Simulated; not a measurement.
# Ba2Zn2F8, r2SCAN: a self-consistent calculation at fixed positions

Program: an electronic-structure code (development build), plane waves with its own PAW datasets. The cell is strained, with displaced atoms. It was generated, and needn't be a real material.

## Input

Lengths are in Å, energies in eV and positions fractional. Keys for the starting density, mixing and convergence are left out.

```yaml
crystal:
  lattice:
    - [4.207685, 0.005363, 0.062745]
    - [2.094547, -7.311736, -0.154656]
    - [-0.087391, -0.149488, -5.957343]
  atoms:
    - { symbol: Ba, position: [0.840646, 0.314079, 0.548666] }
    - { symbol: Ba, position: [0.167378, 0.73096, 0.058593] }
    - { symbol: Zn, position: [0.38842, 0.198273, 0.022196] }
    - { symbol: Zn, position: [0.570144, 0.817518, 0.479642] }
    - { symbol: F, position: [0.296183, 0.374317, 0.792057] }
    - { symbol: F, position: [0.70222, 0.591447, 0.301048] }
    - { symbol: F, position: [0.350442, 0.323896, 0.266882] }
    - { symbol: F, position: [0.687734, 0.66577, 0.754501] }
    - { symbol: F, position: [0.431162, 0.056289, 0.660393] }
    - { symbol: F, position: [0.506082, 0.925303, 0.200524] }
    - { symbol: F, position: [0.889782, 0.168994, 0.961717] }
    - { symbol: F, position: [0.114171, 0.828878, 0.53045] }
kpoints:
  mp_grid: { grid: [5, 3, 3], shift: [0.5, 0.0, 0.0] }
magnetization:
  spin_polarized: false
scf:
  occupations: { method: fermi_dirac }
  lower_state_search: "off"
hamiltonian:
  pseudopotentials: { kind: paw }
  xc: r2scan
basis:
  ecutwfc: 500
```

## Result

- Free energy: -25074.2220 eV per cell, -2089.5185 eV per atom (its zero depends on the PAW datasets)
- Energy extrapolated to zero smearing: -25074.2220 eV per cell
- Valence electrons: 100
- k-points at the start of the run: 23
- Spin: not polarised

Electrons near each atom are the smooth valence density's integral over a sphere (radii in Å: Ba 1.40, Zn 1.40, F 0.96). The spheres may overlap, only waves up to 11 Å⁻¹ are summed, and the values aren't ionic charges.

| Atom | Electrons |
|---|---|
| Ba 1 | 7.39 |
| Ba 2 | 7.31 |
| Zn 3 | 11.98 |
| Zn 4 | 12.08 |
| F 5 | 6.79 |
| F 6 | 6.78 |
| F 7 | 6.80 |
| F 8 | 6.74 |
| F 9 | 6.72 |
| F 10 | 6.81 |
| F 11 | 6.73 |
| F 12 | 6.74 |

Long-wave Fourier components of the smooth valence density, as its integral over the cell times exp(-iG·r), in electrons:

| h k l | d, Å | Re | Im |
|---|---|---|---|
| 0 1 0 | 7.307 | 5.98 | -0.43 |
| 0 0 1 | 5.950 | -2.79 | -0.74 |
| 0 1 1 | 4.732 | 5.03 | -17.9 |
| 0 1 -1 | 4.504 | -5.04 | -18.0 |
| 1 0 0 | 4.044 | -22.5 | -3.94 |
| 1 1 0 | 4.041 | -19.7 | -5.62 |
| 0 2 0 | 3.654 | -23.6 | 4.52 |
| 1 0 -1 | 3.412 | 2.52 | -16.1 |
| 1 1 -1 | 3.365 | 1.90 | 11.9 |
| 1 1 1 | 3.321 | 0.89 | 15.3 |
| 1 0 1 | 3.280 | 2.67 | -3.54 |
| 1 -1 0 | 3.186 | 5.41 | -4.23 |
| 0 2 1 | 3.186 | 2.19 | -18.8 |
| 1 2 0 | 3.182 | 11.6 | 0.81 |

This state isn't known to be the ground state.
